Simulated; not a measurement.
# NaCd4As3Sn2Au2Mg2, a composed functional: a self-consistent calculation at fixed positions

Program: an electronic-structure code (development build), plane waves with its own PAW datasets. The cell is a stack of two films. It was generated, and needn't be a real material.

## Input

Lengths are in Å, energies in eV and positions fractional. Keys for the starting density, mixing and convergence are left out.

```yaml
crystal:
  lattice:
    - [4.529857, -0.133047, 0.007478]
    - [2.380147, -3.826467, -0.079675]
    - [0.031993, 0.412079, 19.308266]
  atoms:
    - { symbol: Na, position: [0.763764, 0.412403, 0.394889] }
    - { symbol: Cd, position: [0.350188, 0.167681, 0.265151] }
    - { symbol: Cd, position: [0.087662, 0.755891, 0.52232] }
    - { symbol: Cd, position: [0.676352, 0.467675, 0.051905] }
    - { symbol: Cd, position: [0.066433, 0.751741, 0.173014] }
    - { symbol: As, position: [0.397627, 0.10581, 0.488906] }
    - { symbol: As, position: [0.059342, 0.811111, 0.302082] }
    - { symbol: As, position: [0.368756, 0.105912, 0.11045] }
    - { symbol: Sn, position: [0.709351, 0.743802, 0.751499] }
    - { symbol: Sn, position: [0.965203, 0.106296, 0.941784] }
    - { symbol: Au, position: [0.70659, 0.687026, 0.601042] }
    - { symbol: Au, position: [0.005909, 0.053828, 0.799542] }
    - { symbol: Mg, position: [0.004491, 0.095505, 0.644314] }
    - { symbol: Mg, position: [0.36894, 0.357626, 0.854279] }
kpoints:
  mp_grid: { grid: [5, 5, 1], shift: [0.0, 0.0, 0.0] }
magnetization:
  spin_polarized: false
scf:
  occupations: { method: fermi_dirac, width: 0.0257 }
  lower_state_search: "off"
hamiltonian:
  pseudopotentials: { kind: paw }
  xc: { exchange: r2scan, correlation: pbe }
basis:
  ecutwfc: 500
```

## Result

- Free energy: -91405.6001 eV per cell, -6528.9714 eV per atom (its zero depends on the PAW datasets)
- Energy extrapolated to zero smearing: -91405.5936 eV per cell
- Valence electrons: 220
- k-points at the start of the run: 13
- Spin: not polarised

Electrons near each atom are the smooth valence density's integral over a sphere (radii in Å: Na 1.40, Cd 1.40, As 1.40, Sn 1.40, Au 1.40, Mg 1.40). The spheres may overlap, only waves up to 11 Å⁻¹ are summed, and the values aren't ionic charges.

| Atom | Electrons |
|---|---|
| Na 1 | 8.24 |
| Cd 2 | 18.78 |
| Cd 3 | 19.00 |
| Cd 4 | 18.78 |
| Cd 5 | 18.78 |
| As 6 | 14.13 |
| As 7 | 14.25 |
| As 8 | 14.14 |
| Sn 9 | 12.29 |
| Sn 10 | 12.27 |
| Au 11 | 18.03 |
| Au 12 | 18.07 |
| Mg 13 | 9.05 |
| Mg 14 | 8.96 |

Long-wave Fourier components of the smooth valence density, as its integral over the cell times exp(-iG·r), in electrons:

| h k l | d, Å | Re | Im |
|---|---|---|---|
| 0 0 1 | 19.294 | -5.15 | -7.50 |
| 0 0 2 | 9.647 | -5.91 | -21.7 |
| 0 0 3 | 6.431 | -27.5 | 9.03 |
| 0 0 4 | 4.824 | 14.8 | -38.7 |
| 1 1 0 | 3.981 | 4.00 | -0.97 |
| 1 1 -1 | 3.914 | -4.29 | -18.5 |
| 1 1 1 | 3.885 | 42.5 | 1.95 |
| 0 0 5 | 3.859 | -9.50 | -2.37 |
| 1 0 0 | 3.775 | 25.1 | -6.90 |
| 0 1 0 | 3.752 | 26.0 | 8.26 |
| 1 0 1 | 3.724 | -35.2 | 12.5 |
| 0 1 -1 | 3.714 | -2.98 | -29.6 |
| 1 1 -2 | 3.705 | 16.2 | -32.3 |
| 1 0 -1 | 3.687 | 25.4 | -6.33 |

This state isn't known to be the ground state.
